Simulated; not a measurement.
# Sn3Ni6Cu3, PBEsol: a self-consistent calculation at fixed positions

Program: an electronic-structure code (development build), plane waves with its own PAW datasets. The cell is a slab in vacuum. It was generated, and needn't be a real material.

## Input

Lengths are in Å, energies in eV and positions fractional. Keys for the starting density, mixing and convergence are left out.

```yaml
crystal:
  lattice:
    - [4.293258, 0.0, 0.0]
    - [2.048942, 3.646271, 0.0]
    - [0.0, 0.0, 20.616219]
  atoms:
    - { symbol: Sn, position: [0.67183, 0.677575, 0.098202] }
    - { symbol: Sn, position: [0.970336, 0.099812, 0.278543] }
    - { symbol: Sn, position: [0.303388, 0.456212, 0.408571] }
    - { symbol: Ni, position: [0.428539, 0.371307, 0.06462], spin: 2.0 }
    - { symbol: Ni, position: [0.679875, 0.797942, 0.233682], spin: 2.0 }
    - { symbol: Ni, position: [0.910095, 0.207728, 0.396276], spin: 2.0 }
    - { symbol: Ni, position: [0.067054, 0.997706, 0.145478], spin: 2.0 }
    - { symbol: Ni, position: [0.30123, 0.410978, 0.305749], spin: 2.0 }
    - { symbol: Ni, position: [0.673107, 0.77751, 0.465677], spin: 2.0 }
    - { symbol: Cu, position: [0.057715, 0.074963, 0.032751], spin: 1.0 }
    - { symbol: Cu, position: [0.301014, 0.388505, 0.184046], spin: 1.0 }
    - { symbol: Cu, position: [0.62834, 0.816363, 0.355285], spin: 1.0 }
kpoints:
  mp_grid: { grid: [5, 5, 1], shift: [0.0, 0.5, 0.0] }
magnetization:
  spin_polarized: true
scf:
  occupations: { method: fermi_dirac }
hamiltonian:
  pseudopotentials: { kind: paw }
  xc: pbesol
basis:
  ecutwfc: 420
```

## Result

- Free energy: -72440.2313 eV per cell, -6036.6859 eV per atom (its zero depends on the PAW datasets)
- Energy extrapolated to zero smearing: -72440.0962 eV per cell
- Valence electrons: 207
- k-points at the start of the run: 13
- Spin: collinear, with every site's spin moment under 0.01 μB

Electrons near each atom are the smooth valence density's integral over a sphere (radii in Å: Sn 1.40, Ni 1.38, Cu 1.40). The spheres may overlap, only waves up to 11 Å⁻¹ are summed, and the values aren't ionic charges.

| Atom | Electrons |
|---|---|
| Sn 1 | 12.69 |
| Sn 2 | 12.62 |
| Sn 3 | 12.89 |
| Ni 4 | 17.94 |
| Ni 5 | 17.79 |
| Ni 6 | 18.07 |
| Ni 7 | 17.75 |
| Ni 8 | 18.29 |
| Ni 9 | 17.41 |
| Cu 10 | 18.54 |
| Cu 11 | 18.72 |
| Cu 12 | 19.02 |

Long-wave Fourier components of the smooth valence density, as its integral over the cell times exp(-iG·r), in electrons:

| h k l | d, Å | Re | Im |
|---|---|---|---|
| 0 0 1 | 20.616 | 3.06 | -136 |
| 0 0 2 | 10.308 | -5.10 | 3.44 |
| 0 0 3 | 6.872 | 11.5 | -49.2 |
| 0 0 4 | 5.154 | -13.6 | -6.78 |
| 0 0 5 | 4.123 | 8.54 | -20.7 |
| 1 0 0 | 3.743 | -4.65 | -0.10 |
| 1 0 1 | 3.683 | 6.26 | -22.5 |
| 1 0 -1 | 3.683 | 13.8 | -31.3 |
| 1 1 0 | 3.656 | -9.54 | 1.48 |
| 0 1 0 | 3.646 | 5.50 | -6.55 |
| 1 1 1 | 3.600 | 36.5 | 11.9 |
| 1 1 -1 | 3.600 | 18.8 | -10.1 |
| 0 1 1 | 3.591 | 2.37 | -18.3 |
| 0 1 -1 | 3.591 | 10.9 | -17.8 |

This state isn't known to be the ground state.
